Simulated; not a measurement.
# SrAgO6C2, PBE: a self-consistent calculation at fixed positions

Program: an electronic-structure code (development build), plane waves with its own PAW datasets. The cell is a known structure type with other elements put in, at an estimated volume. It was generated, and needn't be a real material.

## Input

Lengths are in Å, energies in eV and positions fractional. Keys for the starting density, mixing and convergence are left out.

```yaml
crystal:
  lattice:
    - [2.489446, 4.31184, 0.0]
    - [-2.489446, 4.31184, 0.0]
    - [0.0, -2.87456, 5.544714]
  atoms:
    - { symbol: Sr, position: [0.5, 0.5, 0.5] }
    - { symbol: Ag, position: [0.0, 0.0, 0.0] }
    - { symbol: O, position: [0.11144, 0.11148, 0.77298] }
    - { symbol: O, position: [0.55006, 0.11144, 0.77298] }
    - { symbol: O, position: [0.11148, 0.55006, 0.77298] }
    - { symbol: O, position: [0.44994, 0.88852, 0.22702] }
    - { symbol: O, position: [0.88852, 0.88856, 0.22702] }
    - { symbol: O, position: [0.88856, 0.44994, 0.22702] }
    - { symbol: C, position: [0.26088, 0.26088, 0.78264] }
    - { symbol: C, position: [0.73912, 0.73912, 0.21736] }
kpoints:
  mp_grid: { grid: [4, 4, 3], shift: [0.5, 0.5, 0.0] }
magnetization:
  spin_polarized: false
scf:
  occupations: { method: gaussian, width: 0.0171 }
  lower_state_search: "off"
hamiltonian:
  pseudopotentials: { kind: paw }
  xc: pbe
total_charge: 2
basis:
  ecutwfc: 420
```

## Result

- Free energy: -15053.0380 eV per cell, -1505.3038 eV per atom (its zero depends on the PAW datasets)
- Energy extrapolated to zero smearing: -15053.0371 eV per cell
- Valence electrons: 71
- k-points at the start of the run: 16
- Spin: not polarised

Electrons near each atom are the smooth valence density's integral over a sphere (radii in Å: Sr 1.40, Ag 1.40, O 0.95, C 1.06). The spheres may overlap, only waves up to 11 Å⁻¹ are summed, and the values aren't ionic charges.

| Atom | Electrons |
|---|---|
| Sr 1 | 7.82 |
| Ag 2 | 18.28 |
| O 3 | 5.91 |
| O 4 | 5.91 |
| O 5 | 5.91 |
| O 6 | 5.91 |
| O 7 | 5.91 |
| O 8 | 5.91 |
| C 9 | 6.18 |
| C 10 | 6.18 |

Long-wave Fourier components of the smooth valence density, as its integral over the cell times exp(-iG·r), in electrons:

| h k l | d, Å | Re | Im |
|---|---|---|---|
| 0 0 1 | 5.545 | 14.8 | 0.00 |
| 0 1 0 | 4.174 | 14.2 | 0.00 |
| 1 0 0 | 4.174 | 14.2 | 0.00 |
| 1 1 -1 | 4.174 | 14.2 | 0.00 |
| 0 1 -1 | 3.828 | 6.42 | 0.00 |
| 1 0 -1 | 3.828 | 6.42 | 0.00 |
| 1 1 0 | 3.828 | 6.39 | 0.00 |
| 1 1 -2 | 2.993 | 30.1 | 0.00 |
| 0 1 1 | 2.993 | 30.1 | 0.00 |
| 1 0 1 | 2.993 | 30.1 | 0.00 |
| 0 0 2 | 2.772 | -11.7 | 0.00 |
| 0 1 -2 | 2.634 | -0.60 | 0.00 |
| 1 0 -2 | 2.634 | -0.60 | 0.00 |
| 1 1 1 | 2.634 | -0.63 | 0.00 |

This state isn't known to be the ground state.
